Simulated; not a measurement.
# Ti4P4, PBE: a self-consistent calculation at fixed positions

Program: an electronic-structure code (development build), plane waves with its own PAW datasets. The cell is strained, with displaced atoms. It was generated, and needn't be a real material.

## Input

Lengths are in Å, energies in eV and positions fractional. Keys for the starting density, mixing and convergence are left out.

```yaml
crystal:
  lattice:
    - [3.623513, -0.000358, -0.0031]
    - [-1.812066, 3.196431, 0.040856]
    - [-0.01037, 0.151803, 11.941724]
  atoms:
    - { symbol: Ti, position: [0.270356, 0.609559, 0.110152] }
    - { symbol: Ti, position: [0.686291, 0.329059, 0.621956] }
    - { symbol: Ti, position: [0.27653, 0.628038, 0.363177] }
    - { symbol: Ti, position: [0.691295, 0.386899, 0.891891] }
    - { symbol: P, position: [0.014302, 0.046218, 0.005582] }
    - { symbol: P, position: [0.025566, 0.979121, 0.507574] }
    - { symbol: P, position: [0.697974, 0.37664, 0.253859] }
    - { symbol: P, position: [0.247752, 0.622709, 0.740179] }
kpoints:
  mp_grid: { grid: [6, 6, 2], shift: [0.5, 0.5, 0.0] }
magnetization:
  spin_polarized: true
  magnetic_field: -125.51
scf:
  occupations: { method: fermi_dirac }
hamiltonian:
  pseudopotentials: { kind: paw }
  xc: pbe
basis:
  ecutwfc: 420
```

## Result

- Free energy: -13028.8646 eV per cell, -1628.6081 eV per atom (its zero depends on the PAW datasets)
- Energy extrapolated to zero smearing: -13028.7766 eV per cell
- Valence electrons: 68
- k-points at the start of the run: 36
- Spin: collinear
- Total spin moment of the cell: about -0.1 μB

Electrons near each atom are the smooth valence density's integral over a sphere (radii in Å: Ti 1.40, P 1.39). The spheres may overlap, only waves up to 11 Å⁻¹ are summed, and the values aren't ionic charges. The spin moments are the program's own, from other spheres that don't overlap.

| Atom | Electrons | Spin moment, μB |
|---|---|---|
| Ti 1 | 11.05 | -0.01 |
| Ti 2 | 11.04 | -0.01 |
| Ti 3 | 10.95 | -0.01 |
| Ti 4 | 10.85 | -0.01 |
| P 5 | 4.96 | 0.00 |
| P 6 | 4.65 | 0.00 |
| P 7 | 4.76 | 0.00 |
| P 8 | 4.65 | 0.00 |

Long-wave Fourier components of the smooth valence density, as its integral over the cell times exp(-iG·r), in electrons:

| h k l | d, Å | Re | Im |
|---|---|---|---|
| 0 0 1 | 11.939 | 1.62 | -0.81 |
| 0 0 2 | 5.970 | 2.93 | -1.11 |
| 0 0 3 | 3.980 | 5.88 | 2.19 |
| 0 1 0 | 3.196 | -19.6 | -1.71 |
| 1 -1 0 | 3.152 | -14.2 | -1.11 |
| 1 0 0 | 3.152 | -4.30 | -1.55 |
| 0 1 1 | 3.106 | 9.10 | 1.84 |
| 0 1 -1 | 3.068 | -14.7 | -1.42 |
| 1 -1 -1 | 3.058 | -12.4 | 0.03 |
| 1 0 1 | 3.056 | -15.4 | -1.76 |
| 1 0 -1 | 3.039 | 15.6 | 1.21 |
| 1 -1 1 | 3.038 | 15.2 | 1.22 |
| 0 0 4 | 2.985 | -20.2 | -2.72 |
| 0 1 2 | 2.847 | 1.70 | -2.87 |

This state isn't known to be the ground state.
